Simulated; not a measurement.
# Cd2Br4, r2SCAN: a self-consistent calculation at fixed positions

Program: an electronic-structure code (development build), plane waves with its own PAW datasets. The cell is a crystal's, with a point defect. It was generated, and needn't be a real material.

## Input

Lengths are in Å, energies in eV and positions fractional. Keys for the starting density, mixing and convergence are left out.

```yaml
crystal:
  lattice:
    - [2.057498, 3.441028, -0.017289]
    - [-2.002787, 3.40944, 0.031659]
    - [-0.154289, 0.026151, 12.624104]
  atoms:
    - { symbol: Cd, position: [0.321453, 0.337218, 0.997625] }
    - { symbol: Br, position: [0.639989, 0.670943, 0.500762] }
    - { symbol: Cd, position: [0.329453, 0.339041, 0.373117] }
    - { symbol: Br, position: [0.67336, 0.702631, 0.878738] }
    - { symbol: Br, position: [0.003145, 0.998379, 0.248854] }
    - { symbol: Br, position: [0.038084, 0.989205, 0.752876] }
kpoints:
  mp_grid: { grid: [5, 5, 2], shift: [0.5, 0.5, 0.5] }
magnetization:
  spin_polarized: false
scf:
  occupations: { method: methfessel_paxton, width: 0.0734 }
  lower_state_search: "off"
hamiltonian:
  pseudopotentials: { kind: paw }
  xc: r2scan
total_charge: -2
basis:
  ecutwfc: 500
```

## Result

- Free energy: -27696.3053 eV per cell, -4616.0509 eV per atom (its zero depends on the PAW datasets)
- Energy extrapolated to zero smearing: -27696.3062 eV per cell
- Valence electrons: 70
- k-points at the start of the run: 25
- Spin: not polarised

Electrons near each atom are the smooth valence density's integral over a sphere (radii in Å: Cd 1.40, Br 1.40). The spheres may overlap, only waves up to 11 Å⁻¹ are summed, and the values aren't ionic charges.

| Atom | Electrons |
|---|---|
| Cd 1 | 18.78 |
| Br 2 | 6.20 |
| Cd 3 | 18.80 |
| Br 4 | 6.30 |
| Br 5 | 6.20 |
| Br 6 | 6.28 |

Long-wave Fourier components of the smooth valence density, as its integral over the cell times exp(-iG·r), in electrons:

| h k l | d, Å | Re | Im |
|---|---|---|---|
| 0 0 1 | 12.621 | 4.25 | -8.88 |
| 0 0 2 | 6.311 | 12.0 | 24.1 |
| 0 0 3 | 4.207 | 20.2 | -7.09 |
| 1 0 0 | 3.517 | -10.2 | -21.2 |
| 0 1 0 | 3.468 | -11.0 | -18.1 |
| 1 1 0 | 3.425 | -11.8 | 18.5 |
| 1 0 -1 | 3.404 | 9.98 | -8.41 |
| 1 0 1 | 3.371 | -10.6 | -0.89 |
| 0 1 1 | 3.364 | -12.3 | 0.30 |
| 0 1 -1 | 3.325 | 9.72 | -9.13 |
| 1 1 1 | 3.309 | 7.65 | 8.03 |
| 1 1 -1 | 3.302 | -14.2 | 1.44 |
| 0 0 4 | 3.155 | 6.27 | 0.36 |
| 1 0 -2 | 3.097 | -23.6 | -0.69 |

This state isn't known to be the ground state.
